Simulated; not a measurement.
# MgCl2O2H4, PBEsol: a self-consistent calculation at fixed positions

Program: an electronic-structure code (development build), plane waves with its own PAW datasets. The cell is disordered. It was generated, and needn't be a real material.

## Input

Lengths are in Å, energies in eV and positions fractional. Keys for the starting density, mixing and convergence are left out.

```yaml
crystal:
  lattice:
    - [5.331238, 0.056717, -0.062844]
    - [0.113093, 4.440961, -0.010242]
    - [-0.231853, -0.60177, 5.118907]
  atoms:
    - { symbol: Mg, position: [0.383, 0.015711, 0.088979] }
    - { symbol: Cl, position: [0.82469, 0.538757, 0.083575] }
    - { symbol: Cl, position: [0.655325, 0.187539, 0.624937] }
    - { symbol: O, position: [0.096243, 0.071862, 0.525954] }
    - { symbol: O, position: [0.017371, 0.585309, 0.54063] }
    - { symbol: H, position: [0.44656, 0.515162, 0.393901] }
    - { symbol: H, position: [0.536405, 0.701276, 0.67947] }
    - { symbol: H, position: [0.21646, 0.499682, 0.91554] }
    - { symbol: H, position: [0.924062, 0.058185, 0.94343] }
kpoints:
  mp_grid: { grid: [4, 4, 4], shift: [0.5, 0.0, 0.5] }
magnetization:
  spin_polarized: false
scf:
  occupations: { method: gaussian, width: 0.0681 }
  lower_state_search: "off"
hamiltonian:
  pseudopotentials: { kind: paw }
  xc: pbesol
basis:
  ecutwfc: 420
```

## Result

- Free energy: -5203.5500 eV per cell, -578.1722 eV per atom (its zero depends on the PAW datasets)
- Energy extrapolated to zero smearing: -5203.5440 eV per cell
- Valence electrons: 40
- k-points at the start of the run: 32
- Spin: not polarised

Electrons near each atom are the smooth valence density's integral over a sphere (radii in Å: Mg 1.40, Cl 1.28, O 0.95, H 0.66). The spheres may overlap, only waves up to 11 Å⁻¹ are summed, and the values aren't ionic charges.

| Atom | Electrons |
|---|---|
| Mg 1 | 8.43 |
| Cl 2 | 5.98 |
| Cl 3 | 5.96 |
| O 4 | 5.17 |
| O 5 | 5.13 |
| H 6 | 0.43 |
| H 7 | 0.41 |
| H 8 | 0.44 |
| H 9 | 0.40 |

Long-wave Fourier components of the smooth valence density, as its integral over the cell times exp(-iG·r), in electrons:

| h k l | d, Å | Re | Im |
|---|---|---|---|
| 1 0 0 | 5.321 | 2.45 | -0.35 |
| 0 0 1 | 5.115 | -2.25 | -0.11 |
| 0 1 0 | 4.408 | 4.08 | -3.26 |
| 1 0 -1 | 3.791 | -5.74 | -2.48 |
| 1 0 1 | 3.592 | -11.0 | 1.76 |
| 0 1 -1 | 3.553 | -0.33 | 3.13 |
| 1 1 0 | 3.445 | -6.60 | -5.09 |
| 1 -1 0 | 3.347 | -8.00 | -10.8 |
| 0 1 1 | 3.160 | 3.89 | 0.60 |
| 1 1 -1 | 3.042 | -1.48 | -10.7 |
| 1 -1 1 | 2.875 | -6.88 | -3.55 |
| 1 -1 -1 | 2.731 | 0.71 | -4.06 |
| 1 1 1 | 2.702 | -10.9 | -1.06 |
| 2 0 0 | 2.660 | 3.70 | 2.01 |

This state isn't known to be the ground state.
